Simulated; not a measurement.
# NAgO2, r2SCAN: a self-consistent calculation at fixed positions

Program: an electronic-structure code (development build), plane waves with its own PAW datasets. The cell matches entry 2105346 of the Crystallography Open Database, at 0.982 times its volume per atom.

## Input

Lengths are in Å, energies in eV and positions fractional. Keys for the starting density, mixing and convergence are left out.

```yaml
crystal:
  lattice:
    - [-1.75353315, 3.06768894, 2.57512904]
    - [1.75353315, -3.06768894, 2.57512904]
    - [1.75353315, 3.06768894, -2.57512904]
  atoms:
    - { symbol: "N", position: [0.4446, 0.4446, 0.0] }
    - { symbol: Ag, position: [0.0, 0.0, 0.0] }
    - { symbol: O, position: [0.7448, 0.5747, 0.1701] }
    - { symbol: O, position: [0.4046, 0.5747, 0.8299] }
kpoints:
  mp_grid: { grid: [5, 6, 6], shift: [0.0, 0.5, 0.0] }
magnetization:
  spin_polarized: false
scf:
  occupations: { method: fermi_dirac }
  lower_state_search: "off"
hamiltonian:
  pseudopotentials: { kind: paw }
  xc: r2scan
basis:
  ecutwfc: 500
```

## Result

- Free energy: -9121.3062 eV per cell, -2280.3265 eV per atom (its zero depends on the PAW datasets)
- Energy extrapolated to zero smearing: -9121.3062 eV per cell
- Valence electrons: 36
- k-points at the start of the run: 90
- Spin: not polarised

Electrons near each atom are the smooth valence density's integral over a sphere (radii in Å: N 1.02, Ag 1.40, O 0.95). The spheres may overlap, only waves up to 11 Å⁻¹ are summed, and the values aren't ionic charges.

| Atom | Electrons |
|---|---|
| N 1 | 6.12 |
| Ag 2 | 17.88 |
| O 3 | 5.99 |
| O 4 | 5.99 |

Long-wave Fourier components of the smooth valence density, as its integral over the cell times exp(-iG·r), in electrons:

| h k l | d, Å | Re | Im |
|---|---|---|---|
| 0 1 -1 | 3.945 | 7.11 | 0.84 |
| 1 0 0 | 3.945 | 7.11 | 0.84 |
| 1 -1 1 | 3.068 | 11.2 | 0.00 |
| 0 0 1 | 3.045 | 20.2 | 0.00 |
| 1 -1 0 | 3.045 | 20.2 | 0.00 |
| 0 1 0 | 2.899 | 1.92 | 2.76 |
| 1 0 -1 | 2.899 | 1.92 | 2.76 |
| 1 1 -1 | 2.575 | 17.7 | -4.46 |
| 0 1 -2 | 2.107 | 10.3 | -2.36 |
| 1 0 1 | 2.107 | 10.3 | -2.36 |
| 1 -2 1 | 2.107 | 10.3 | 2.36 |
| 2 -1 0 | 2.107 | 10.3 | -2.36 |
| 0 2 -2 | 1.972 | 7.68 | 3.79 |
| 2 0 0 | 1.972 | 7.68 | 3.79 |

This state isn't known to be the ground state.
